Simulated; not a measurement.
# Ge6Er6Ir4, a composed functional: a self-consistent calculation at fixed positions

Program: an electronic-structure code (development build), plane waves with its own PAW datasets. The cell is a known structure type with other elements put in, then strained and with its atoms displaced. It was generated, and needn't be a real material.

## Input

Lengths are in Å, energies in eV and positions fractional. Keys for the starting density, mixing and convergence are left out.

```yaml
crystal:
  lattice:
    - [4.283608, 0.01777, 0.005817]
    - [2.120573, -5.149703, -0.01208]
    - [-0.019078, -0.041148, -14.141252]
  atoms:
    - { symbol: Ge, position: [0.87387, 0.291459, 0.750957] }
    - { symbol: Ge, position: [0.173795, 0.693376, 0.246269] }
    - { symbol: Er, position: [0.446481, 0.164266, 0.898933] }
    - { symbol: Er, position: [0.56549, 0.821909, 0.390243] }
    - { symbol: Er, position: [0.580881, 0.831458, 0.103573] }
    - { symbol: Er, position: [0.434344, 0.163364, 0.600588] }
    - { symbol: Ir, position: [0.715412, 0.606633, 0.899919] }
    - { symbol: Ir, position: [0.309603, 0.394449, 0.403536] }
    - { symbol: Ir, position: [0.322997, 0.40084, 0.098774] }
    - { symbol: Ir, position: [0.723028, 0.586173, 0.599547] }
    - { symbol: Ge, position: [0.115806, 0.743143, 0.964456] }
    - { symbol: Ge, position: [0.879369, 0.242242, 0.460155] }
    - { symbol: Ge, position: [0.860111, 0.254499, 0.031924] }
    - { symbol: Ge, position: [0.086678, 0.767946, 0.533986] }
    - { symbol: Er, position: [0.13267, 0.730287, 0.743262] }
    - { symbol: Er, position: [0.853868, 0.304523, 0.255125] }
kpoints:
  mp_grid: { grid: [5, 4, 2], shift: [0.0, 0.0, 0.0] }
magnetization:
  spin_polarized: false
scf:
  occupations: { method: fermi_dirac, width: 0.0569 }
  lower_state_search: "off"
hamiltonian:
  pseudopotentials: { kind: paw }
  xc: { exchange: { slater: 0.85, b88: 0.15 }, correlation: pbesol }
basis:
  ecutwfc: 420
```

## Result

- Free energy: -142916.8634 eV per cell, -8932.3040 eV per atom (its zero depends on the PAW datasets)
- Energy extrapolated to zero smearing: -142916.1215 eV per cell
- Valence electrons: 284
- k-points at the start of the run: 22
- Spin: not polarised

Electrons near each atom are the smooth valence density's integral over a sphere (radii in Å: Ge 1.40, Er 1.40, Ir 1.40). The spheres may overlap, only waves up to 11 Å⁻¹ are summed, and the values aren't ionic charges.

| Atom | Electrons |
|---|---|
| Ge 1 | 13.06 |
| Ge 2 | 13.12 |
| Er 3 | 20.15 |
| Er 4 | 20.11 |
| Er 5 | 20.10 |
| Er 6 | 20.11 |
| Ir 7 | 16.13 |
| Ir 8 | 16.12 |
| Ir 9 | 16.16 |
| Ir 10 | 16.08 |
| Ge 11 | 13.34 |
| Ge 12 | 13.39 |
| Ge 13 | 13.31 |
| Ge 14 | 13.29 |
| Er 15 | 20.03 |
| Er 16 | 20.07 |

Long-wave Fourier components of the smooth valence density, as its integral over the cell times exp(-iG·r), in electrons:

| h k l | d, Å | Re | Im |
|---|---|---|---|
| 0 0 1 | 14.141 | -0.77 | -1.07 |
| 0 0 2 | 7.071 | 21.8 | 0.81 |
| 0 1 0 | 5.158 | -24.0 | 0.71 |
| 0 1 1 | 4.855 | -4.06 | 6.62 |
| 0 1 -1 | 4.837 | 2.10 | -3.73 |
| 0 0 3 | 4.714 | 4.97 | 0.94 |
| 0 1 2 | 4.179 | 13.7 | -2.92 |
| 0 1 -2 | 4.156 | 9.09 | -3.04 |
| 1 0 0 | 3.968 | -9.29 | 6.35 |
| 1 1 0 | 3.945 | -6.24 | 1.85 |
| 1 0 -1 | 3.825 | -7.95 | -5.38 |
| 1 0 1 | 3.816 | -0.07 | 9.25 |
| 1 1 -1 | 3.800 | 13.3 | 5.15 |
| 1 1 1 | 3.799 | -13.8 | 0.65 |

This state isn't known to be the ground state.
